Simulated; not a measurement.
# BaEu2CoO5, PBE: a self-consistent calculation at fixed positions

Program: an electronic-structure code (development build), plane waves with its own PAW datasets. The cell is a known structure type with other elements put in, then strained and with its atoms displaced. It was generated, and needn't be a real material.

## Input

Lengths are in Å, energies in eV and positions fractional. Keys for the starting density, mixing and convergence are left out.

```yaml
crystal:
  lattice:
    - [0.068527, 5.881612, 0.033488]
    - [3.799419, 0.0445, 0.004614]
    - [1.926987, 2.93013, -5.709584]
  atoms:
    - { symbol: Ba, position: [0.003588, 0.990076, 0.001747] }
    - { symbol: Eu, position: [0.701683, 0.20272, 0.602858] }
    - { symbol: Eu, position: [0.294878, 0.798676, 0.404362] }
    - { symbol: Co, position: [0.494622, 0.502004, 0.002819] }
    - { symbol: O, position: [0.113515, 0.366269, 0.28906] }
    - { symbol: O, position: [0.603717, 0.34375, 0.288282] }
    - { symbol: O, position: [0.887269, 0.651618, 0.713139] }
    - { symbol: O, position: [0.411368, 0.654133, 0.703574] }
    - { symbol: O, position: [0.491167, 0.011764, 0.00598] }
kpoints:
  mp_grid: { grid: [4, 5, 3], shift: [0.5, 0.0, 0.5] }
magnetization:
  spin_polarized: false
scf:
  occupations: { method: fermi_dirac }
  lower_state_search: "off"
hamiltonian:
  pseudopotentials: { kind: paw }
  xc: pbe
basis:
  ecutwfc: 420
```

## Result

- Free energy: -31442.7299 eV per cell, -3493.6367 eV per atom (its zero depends on the PAW datasets)
- Energy extrapolated to zero smearing: -31441.9250 eV per cell
- Valence electrons: 91
- k-points at the start of the run: 30
- Spin: not polarised

Electrons near each atom are the smooth valence density's integral over a sphere (radii in Å: Ba 1.40, Eu 1.40, Co 1.39, O 0.95). The spheres may overlap, only waves up to 11 Å⁻¹ are summed, and the values aren't ionic charges.

| Atom | Electrons |
|---|---|
| Ba 1 | 7.37 |
| Eu 2 | 14.88 |
| Eu 3 | 14.89 |
| Co 4 | 17.05 |
| O 5 | 5.63 |
| O 6 | 5.61 |
| O 7 | 5.62 |
| O 8 | 5.63 |
| O 9 | 5.76 |

Long-wave Fourier components of the smooth valence density, as its integral over the cell times exp(-iG·r), in electrons:

| h k l | d, Å | Re | Im |
|---|---|---|---|
| 0 0 1 | 5.728 | -0.31 | -0.11 |
| 1 0 0 | 5.256 | -22.5 | -0.63 |
| 1 0 1 | 5.207 | -23.3 | -0.56 |
| 0 1 0 | 3.608 | -9.29 | 0.39 |
| 0 1 1 | 3.603 | -9.63 | 0.08 |
| 1 1 1 | 3.225 | -6.96 | 0.70 |
| 1 0 -1 | 3.220 | 3.73 | -0.36 |
| 1 0 2 | 3.186 | 3.30 | -0.57 |
| 1 -1 0 | 3.157 | -8.06 | -0.61 |
| 2 0 1 | 2.940 | 21.2 | 1.47 |
| 0 0 2 | 2.864 | 10.2 | -1.38 |
| 1 1 0 | 2.820 | 25.5 | 0.73 |
| 1 1 2 | 2.801 | 24.9 | -0.97 |
| 1 -1 -1 | 2.770 | 25.2 | -0.77 |

This state isn't known to be the ground state.
